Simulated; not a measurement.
# Ga2ZnN2, r2SCAN: a self-consistent calculation at fixed positions

Program: an electronic-structure code (development build), plane waves with its own PAW datasets. The cell is a known structure type with other elements put in, at an estimated volume. It was generated, and needn't be a real material.

## Input

Lengths are in Å, energies in eV and positions fractional. Keys for the starting density, mixing and convergence are left out.

```yaml
crystal:
  lattice:
    - [0.0, 3.587296, 0.0]
    - [3.587296, 0.0, 0.0]
    - [1.793648, 1.793648, -5.639709]
  atoms:
    - { symbol: Ga, position: [0.3443, 0.3443, 0.3114] }
    - { symbol: Ga, position: [0.6557, 0.6557, 0.6886] }
    - { symbol: Zn, position: [0.0, 0.0, 0.0] }
    - { symbol: "N", position: [0.1411, 0.1411, 0.7178] }
    - { symbol: "N", position: [0.8589, 0.8589, 0.2822] }
kpoints:
  mp_grid: { grid: [5, 5, 3], shift: [0.0, 0.0, 0.5] }
magnetization:
  spin_polarized: false
scf:
  occupations: { method: fermi_dirac }
  lower_state_search: "off"
hamiltonian:
  pseudopotentials: { kind: paw }
  xc: r2scan
basis:
  ecutwfc: 500
```

## Result

- Free energy: -11671.2466 eV per cell, -2334.2493 eV per atom (its zero depends on the PAW datasets)
- Energy extrapolated to zero smearing: -11671.2185 eV per cell
- Valence electrons: 48
- k-points at the start of the run: 24
- Spin: not polarised

Electrons near each atom are the smooth valence density's integral over a sphere (radii in Å: Ga 1.40, Zn 1.40, N 1.02). The spheres may overlap, only waves up to 11 Å⁻¹ are summed, and the values aren't ionic charges.

| Atom | Electrons |
|---|---|
| Ga 1 | 11.64 |
| Ga 2 | 11.64 |
| Zn 3 | 13.28 |
| N 4 | 4.93 |
| N 5 | 4.93 |

Long-wave Fourier components of the smooth valence density, as its integral over the cell times exp(-iG·r), in electrons:

| h k l | d, Å | Re | Im |
|---|---|---|---|
| 0 0 1 | 5.640 | 0.20 | 0.00 |
| 0 1 0 | 3.419 | 2.93 | 0.00 |
| 0 1 1 | 3.419 | 2.93 | 0.00 |
| 1 0 0 | 3.419 | 2.93 | 0.00 |
| 1 0 1 | 3.419 | 2.93 | 0.00 |
| 0 0 2 | 2.820 | -10.6 | 0.00 |
| 0 1 2 | 2.595 | 18.6 | 0.00 |
| 0 1 -1 | 2.595 | 18.6 | 0.00 |
| 1 0 2 | 2.595 | 18.6 | 0.00 |
| 1 0 -1 | 2.595 | 18.6 | 0.00 |
| 1 1 1 | 2.537 | 29.9 | 0.00 |
| 1 -1 0 | 2.537 | 29.9 | 0.00 |
| 1 1 0 | 2.313 | 0.34 | 0.00 |
| 1 1 2 | 2.313 | 0.34 | 0.00 |

This state isn't known to be the ground state.
